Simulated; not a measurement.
# La4Co6, r2SCAN: a self-consistent calculation at fixed positions

Program: an electronic-structure code (development build), plane waves with its own PAW datasets. The cell matches entry 1524411 of the Crystallography Open Database, at 0.993 times its volume per atom.

## Input

Lengths are in Å, energies in eV and positions fractional. Keys for the starting density, mixing and convergence are left out.

```yaml
crystal:
  lattice:
    - [4.841231, 0.0, 0.0]
    - [2.420616, -5.162451, 0.0]
    - [0.0, 0.0, -7.782083]
  atoms:
    - { symbol: La, position: [0.154, 0.692, 0.593] }
    - { symbol: La, position: [0.346, 0.308, 0.093] }
    - { symbol: La, position: [0.846, 0.308, 0.407] }
    - { symbol: La, position: [0.654, 0.692, 0.907] }
    - { symbol: Co, position: [0.662, 0.176, 0.75] }
    - { symbol: Co, position: [0.838, 0.824, 0.25] }
    - { symbol: Co, position: [0.338, 0.824, 0.25] }
    - { symbol: Co, position: [0.162, 0.176, 0.75] }
    - { symbol: Co, position: [0.0, 0.0, 0.0] }
    - { symbol: Co, position: [0.5, 0.0, 0.5] }
kpoints:
  mp_grid: { grid: [4, 4, 3], shift: [0.0, 0.0, 0.5] }
magnetization:
  spin_polarized: false
scf:
  occupations: { method: fermi_dirac }
  lower_state_search: "off"
hamiltonian:
  pseudopotentials: { kind: paw }
  xc: r2scan
basis:
  ecutwfc: 500
```

## Result

- Free energy: -55846.3753 eV per cell, -5584.6375 eV per atom (its zero depends on the PAW datasets)
- Energy extrapolated to zero smearing: -55846.1292 eV per cell
- Valence electrons: 146
- k-points at the start of the run: 14
- Spin: not polarised

Electrons near each atom are the smooth valence density's integral over a sphere (radii in Å: La 1.40, Co 1.39). The spheres may overlap, only waves up to 11 Å⁻¹ are summed, and the values aren't ionic charges.

| Atom | Electrons |
|---|---|
| La 1 | 8.34 |
| La 2 | 8.34 |
| La 3 | 8.34 |
| La 4 | 8.34 |
| Co 5 | 16.78 |
| Co 6 | 16.78 |
| Co 7 | 16.78 |
| Co 8 | 16.78 |
| Co 9 | 16.72 |
| Co 10 | 16.72 |

Long-wave Fourier components of the smooth valence density, as its integral over the cell times exp(-iG·r), in electrons:

| h k l | d, Å | Re | Im |
|---|---|---|---|
| 0 1 0 | 5.162 | 47.3 | 0.00 |
| 0 1 1 | 4.302 | 39.1 | 0.00 |
| 0 1 -1 | 4.302 | -39.1 | 0.00 |
| 0 0 2 | 3.891 | -19.2 | 0.00 |
| 1 0 1 | 3.819 | 17.4 | 0.00 |
| 1 0 -1 | 3.819 | 17.4 | 0.00 |
| 1 1 1 | 3.819 | 17.4 | 0.00 |
| 1 1 -1 | 3.819 | 17.4 | 0.00 |
| 0 1 2 | 3.107 | 0.41 | 0.00 |
| 0 1 -2 | 3.107 | 0.41 | 0.00 |
| 1 0 2 | 2.910 | -11.4 | 0.00 |
| 1 0 -2 | 2.910 | 11.4 | 0.00 |
| 1 1 2 | 2.910 | 11.4 | 0.00 |
| 1 1 -2 | 2.910 | -11.4 | 0.00 |

This state isn't known to be the ground state.
